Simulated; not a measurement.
# SmAl2Si2, PBE: a self-consistent calculation at fixed positions

Program: an electronic-structure code (development build), plane waves with its own PAW datasets. The cell is strained, with displaced atoms. It was generated, and needn't be a real material.

## Input

Lengths are in Å, energies in eV and positions fractional. Keys for the starting density, mixing and convergence are left out.

```yaml
crystal:
  lattice:
    - [4.236328, 0.114862, 0.054164]
    - [-2.018691, 3.600437, -0.00877]
    - [0.08666, 0.033831, 6.64547]
  atoms:
    - { symbol: Sm, position: [0.030512, 0.096044, 0.99993] }
    - { symbol: Al, position: [0.330508, 0.723495, 0.662483] }
    - { symbol: Al, position: [0.701746, 0.347159, 0.339789] }
    - { symbol: Si, position: [0.316781, 0.631717, 0.258973] }
    - { symbol: Si, position: [0.705192, 0.36935, 0.701528] }
kpoints:
  mp_grid: { grid: [5, 5, 3], shift: [0.0, 0.0, 0.0] }
magnetization:
  spin_polarized: true
scf:
  occupations: { method: tetrahedron }
hamiltonian:
  pseudopotentials: { kind: paw }
  xc: pbe
basis:
  ecutwfc: 420
```

## Result

- Free energy: -10591.9511 eV per cell, -2118.3902 eV per atom (its zero depends on the PAW datasets)
- Valence electrons: 30
- k-points at the start of the run: 38
- Spin: collinear
- Total spin moment of the cell: about 5.9 μB

Electrons near each atom are the smooth valence density's integral over a sphere (radii in Å: Sm 1.40, Al 1.40, Si 1.40). The spheres may overlap, only waves up to 11 Å⁻¹ are summed, and the values aren't ionic charges. The spin moments are the program's own, from other spheres that don't overlap.

| Atom | Electrons | Spin moment, μB |
|---|---|---|
| Sm 1 | 13.84 | 5.43 |
| Al 2 | 2.20 | 0.01 |
| Al 3 | 2.28 | 0.01 |
| Si 4 | 3.54 | -0.01 |
| Si 5 | 3.57 | -0.01 |

Long-wave Fourier components of the smooth valence density, as the integral over the cell of the density times exp(-iG·r), in electrons:

| h k l | d, Å | Re | Im |
|---|---|---|---|
| 0 0 1 | 6.644 | 10.4 | -0.12 |
| 1 0 0 | 3.750 | 8.25 | -1.84 |
| 0 1 0 | 3.654 | 5.33 | -5.75 |
| 1 -1 0 | 3.578 | 6.47 | 4.05 |
| 0 0 2 | 3.322 | 6.29 | -0.68 |
| 1 0 1 | 3.304 | 8.21 | -2.17 |
| 1 0 -1 | 3.228 | 11.1 | -2.25 |
| 0 1 1 | 3.214 | 9.12 | -4.76 |
| 0 1 -1 | 3.189 | 7.25 | -5.30 |
| 1 -1 1 | 3.173 | 10.6 | 3.83 |
| 1 -1 -1 | 3.128 | 7.46 | 4.21 |
| 1 0 2 | 2.521 | 7.61 | -1.18 |
| 0 1 2 | 2.469 | 6.40 | -3.85 |
| 1 -1 2 | 2.455 | 6.75 | 2.80 |

This state isn't known to be the ground state. An open f shell has many self-consistent states, and a run often ends in a higher one.
